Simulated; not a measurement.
# O6Sr2CuCa, PBE: a self-consistent calculation at fixed positions

Program: an electronic-structure code (development build), plane waves with its own PAW datasets. The cell is a slab in vacuum. It was generated, and needn't be a real material.

## Input

Lengths are in Å, energies in eV and positions fractional. Keys for the starting density, mixing and convergence are left out.

```yaml
crystal:
  lattice:
    - [5.939966, 0.0, 0.0]
    - [2.643455, -5.023855, 0.0]
    - [0.0, 0.0, 19.76358797]
  atoms:
    - { symbol: O, position: [0.660094, 0.111534, 0.456147] }
    - { symbol: O, position: [0.889029, 0.516095, 0.59148775] }
    - { symbol: Sr, position: [0.888057, 0.017152, 0.58435749] }
    - { symbol: Sr, position: [0.592984, 0.67065, 0.45839443] }
    - { symbol: O, position: [0.105816, 0.115797, 0.46807033] }
    - { symbol: O, position: [0.079113, 0.619649, 0.45854744] }
    - { symbol: O, position: [0.386472, 0.539953, 0.5718643] }
    - { symbol: O, position: [0.432631, 0.043016, 0.59227853] }
    - { symbol: Cu, position: [0.265873, 0.294569, 0.51861527] }
    - { symbol: Ca, position: [0.955085, 0.959082, 0.40772147] }
kpoints:
  mp_grid: { grid: [4, 4, 1], shift: [0.0, 0.0, 0.0] }
magnetization:
  spin_polarized: false
scf:
  occupations: { method: fermi_dirac }
hamiltonian:
  pseudopotentials: { kind: paw }
  xc: pbe
basis:
  ecutwfc: 420
efield:
  axis: 3
  dipole_correction: true
```

## Result

- Free energy: -18929.4506 eV per cell, -1892.9451 eV per atom (its zero depends on the PAW datasets)
- Energy extrapolated to zero smearing: -18929.2581 eV per cell
- Valence electrons: 85
- k-points at the start of the run: 10
- Spin: not polarised

Electrons near each atom are the smooth valence density's integral over a sphere (radii in Å: O 0.95, Sr 1.40, Cu 1.40, Ca 1.40). The spheres may overlap, only waves up to 11 Å⁻¹ are summed, and the values aren't ionic charges.

| Atom | Electrons |
|---|---|
| O 1 | 5.62 |
| O 2 | 5.28 |
| Sr 3 | 7.90 |
| Sr 4 | 7.94 |
| O 5 | 5.61 |
| O 6 | 5.55 |
| O 7 | 5.32 |
| O 8 | 5.36 |
| Cu 9 | 18.64 |
| Ca 10 | 9.72 |

Long-wave Fourier components of the smooth valence density, as its integral over the cell times exp(-iG·r), in electrons:

| h k l | d, Å | Re | Im |
|---|---|---|---|
| 0 0 1 | 19.764 | -77.6 | 4.15 |
| 0 0 2 | 9.882 | 58.2 | -6.23 |
| 0 0 3 | 6.588 | -33.2 | 5.11 |
| 1 0 0 | 5.257 | 6.68 | -9.92 |
| 1 0 1 | 5.080 | -2.71 | 7.02 |
| 1 0 -1 | 5.080 | -7.94 | 14.4 |
| 0 1 0 | 5.024 | 5.28 | -11.9 |
| 1 1 0 | 4.966 | -9.00 | 11.1 |
| 0 0 4 | 4.941 | 10.1 | -1.12 |
| 0 1 1 | 4.869 | 0.28 | 8.41 |
| 0 1 -1 | 4.869 | -7.65 | 15.8 |
| 1 1 1 | 4.816 | 10.2 | -15.8 |
| 1 1 -1 | 4.816 | 8.86 | -4.55 |
| 1 0 2 | 4.641 | -3.31 | -6.50 |

This state isn't known to be the ground state.
